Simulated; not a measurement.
# TmN, r2SCAN with spin-orbit coupling: a self-consistent calculation at fixed positions

Program: an electronic-structure code (development build), plane waves with its own PAW datasets. The cell is a known structure type with other elements put in, at an estimated volume. It was generated, and needn't be a real material.

## Input

Lengths are in Å, energies in eV and positions fractional. Keys for the starting density, mixing and convergence are left out.

```yaml
crystal:
  lattice:
    - [0.0, 2.369313, 2.369313]
    - [2.369313, 0.0, 2.369313]
    - [2.369313, 2.369313, 0.0]
  atoms:
    - { symbol: Tm, position: [0.0, 0.0, 0.0], spin: 2, spin_axis: [0.70711, 0.70711, 0.0] }
    - { symbol: "N", position: [0.5, 0.5, 0.5] }
kpoints:
  mp_grid: { grid: [7, 7, 7], shift: [0.0, 0.0, 0.0] }
magnetization:
  noncollinear: true
  spin_orbit: true
scf:
  occupations: { method: fermi_dirac, width: 0.133 }
hamiltonian:
  pseudopotentials: { kind: paw_fr }
  xc: r2scan
basis:
  ecutwfc: 500
```

## Result

- Free energy: -13288.4110 eV per cell, -6644.2055 eV per atom (its zero depends on the PAW datasets)
- Energy extrapolated to zero smearing: -13288.3823 eV per cell
- Valence electrons: 28
- k-points at the start of the run: 64
- Spin: spinor wavefunctions
- Total spin moment of the cell: about (1.4, 1.4, 0.0) μB

Electrons near each atom are the smooth valence density's integral over a sphere (radii in Å: Tm 1.40, N 1.02). The spheres may overlap, only waves up to 11 Å⁻¹ are summed, and the values aren't ionic charges. The spin moments are the program's own, under a smooth weight round each atom that overlaps its neighbours', so an atom can show some of a neighbour's spin and they needn't add up to the total.

| Atom | Electrons | Spin moment (x, y, z), μB |
|---|---|---|
| Tm 1 | 21.03 | 1.30, 1.30, 0.00 |
| N 2 | 4.94 | 0.05, 0.05, 0.00 |

Long-wave Fourier components of the smooth valence density, as its integral over the cell times exp(-iG·r), in electrons:

| h k l | d, Å | Re | Im |
|---|---|---|---|
| 0 0 1 | 2.736 | 11.5 | 0.00 |
| 0 1 0 | 2.736 | 11.5 | 0.00 |
| 1 0 0 | 2.736 | 11.5 | 0.00 |
| 1 1 1 | 2.736 | 11.5 | 0.00 |
| 0 1 1 | 2.369 | 16.1 | 0.00 |
| 1 0 1 | 2.369 | 16.1 | 0.00 |
| 1 1 0 | 2.369 | 16.1 | 0.00 |
| 0 1 -1 | 1.675 | 10.7 | 0.00 |
| 1 0 -1 | 1.675 | 10.7 | 0.00 |
| 1 1 2 | 1.675 | 10.7 | 0.00 |
| 1 -1 0 | 1.675 | 10.7 | 0.00 |
| 1 2 1 | 1.675 | 10.7 | 0.00 |
| 2 1 1 | 1.675 | 10.7 | 0.00 |
| 0 1 2 | 1.429 | 6.63 | 0.00 |

A later search on this cell and these settings reached a state 60 meV per atom lower, so the state above isn't the ground state. An open f shell has many self-consistent states, and a run often ends in a higher one.
